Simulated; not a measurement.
# Cu3O7PrBa2, PBE: a self-consistent calculation at fixed positions

Program: an electronic-structure code (development build), plane waves with its own PAW datasets. The cell is a slab in vacuum. It was generated, and needn't be a real material.

## Input

Lengths are in Å, energies in eV and positions fractional. Keys for the starting density, mixing and convergence are left out.

```yaml
crystal:
  lattice:
    - [4.027655, 0.0, 0.0]
    - [0.014047, -12.151639, 0.0]
    - [0.0, 0.0, 12.193094]
  atoms:
    - { symbol: Cu, position: [0.946173, 0.370868, 0.079337] }
    - { symbol: Cu, position: [0.993048, 0.623383, 0.09562] }
    - { symbol: O, position: [0.487081, 0.003339, 0.082502] }
    - { symbol: Pr, position: [0.50865, 0.500894, 0.248052] }
    - { symbol: O, position: [0.012013, 0.375809, 0.250473] }
    - { symbol: O, position: [0.008065, 0.631859, 0.245115] }
    - { symbol: O, position: [0.985751, 0.16172, 0.078318] }
    - { symbol: O, position: [0.041482, 0.832783, 0.073402] }
    - { symbol: O, position: [0.467947, 0.364112, 0.069714] }
    - { symbol: O, position: [0.48035, 0.634025, 0.099502] }
    - { symbol: Ba, position: [0.475359, 0.18918, 0.249595] }
    - { symbol: Ba, position: [0.496264, 0.806751, 0.252793] }
    - { symbol: Cu, position: [0.980788, 0.007266, 0.087388] }
kpoints:
  mp_grid: { grid: [5, 2, 1], shift: [0.0, 0.0, 0.0] }
magnetization:
  spin_polarized: false
scf:
  occupations: { method: fermi_dirac }
  lower_state_search: "off"
hamiltonian:
  pseudopotentials: { kind: paw }
  xc: pbe
basis:
  ecutwfc: 420
```

## Result

- Free energy: -42676.3596 eV per cell, -3282.7969 eV per atom (its zero depends on the PAW datasets)
- Energy extrapolated to zero smearing: -42676.0132 eV per cell
- Valence electrons: 132
- k-points at the start of the run: 6
- Spin: not polarised

Electrons near each atom are the smooth valence density's integral over a sphere (radii in Å: Cu 1.40, O 0.95, Pr 1.40, Ba 1.40). The spheres may overlap, only waves up to 11 Å⁻¹ are summed, and the values aren't ionic charges.

| Atom | Electrons |
|---|---|
| Cu 1 | 18.43 |
| Cu 2 | 18.78 |
| O 3 | 5.43 |
| Pr 4 | 10.34 |
| O 5 | 5.54 |
| O 6 | 5.60 |
| O 7 | 5.44 |
| O 8 | 5.36 |
| O 9 | 5.49 |
| O 10 | 5.55 |
| Ba 11 | 7.32 |
| Ba 12 | 7.33 |
| Cu 13 | 18.69 |

Long-wave Fourier components of the smooth valence density, as the integral over the cell of the density times exp(-iG·r), in electrons:

| h k l | d, Å | Re | Im |
|---|---|---|---|
| 0 0 1 | 12.193 | 74.4 | -85.7 |
| 0 1 0 | 12.152 | -17.1 | -1.05 |
| 0 1 1 | 8.607 | -1.24 | 13.5 |
| 0 1 -1 | 8.607 | -3.89 | -17.9 |
| 0 0 2 | 6.096 | 2.45 | -71.3 |
| 0 2 0 | 6.076 | 14.5 | -2.33 |
| 0 1 2 | 5.449 | 12.8 | -0.83 |
| 0 1 -2 | 5.449 | 11.5 | -7.66 |
| 0 2 1 | 5.438 | 9.22 | -7.87 |
| 0 2 -1 | 5.438 | 17.0 | 6.95 |
| 0 2 2 | 4.304 | 1.73 | -9.48 |
| 0 2 -2 | 4.304 | 11.4 | 18.2 |
| 0 0 3 | 4.064 | -3.08 | -43.9 |
| 0 3 0 | 4.051 | 33.0 | -2.50 |

This state isn't known to be the ground state. Spin polarisation was switched off, and a magnetic state may lie much lower.
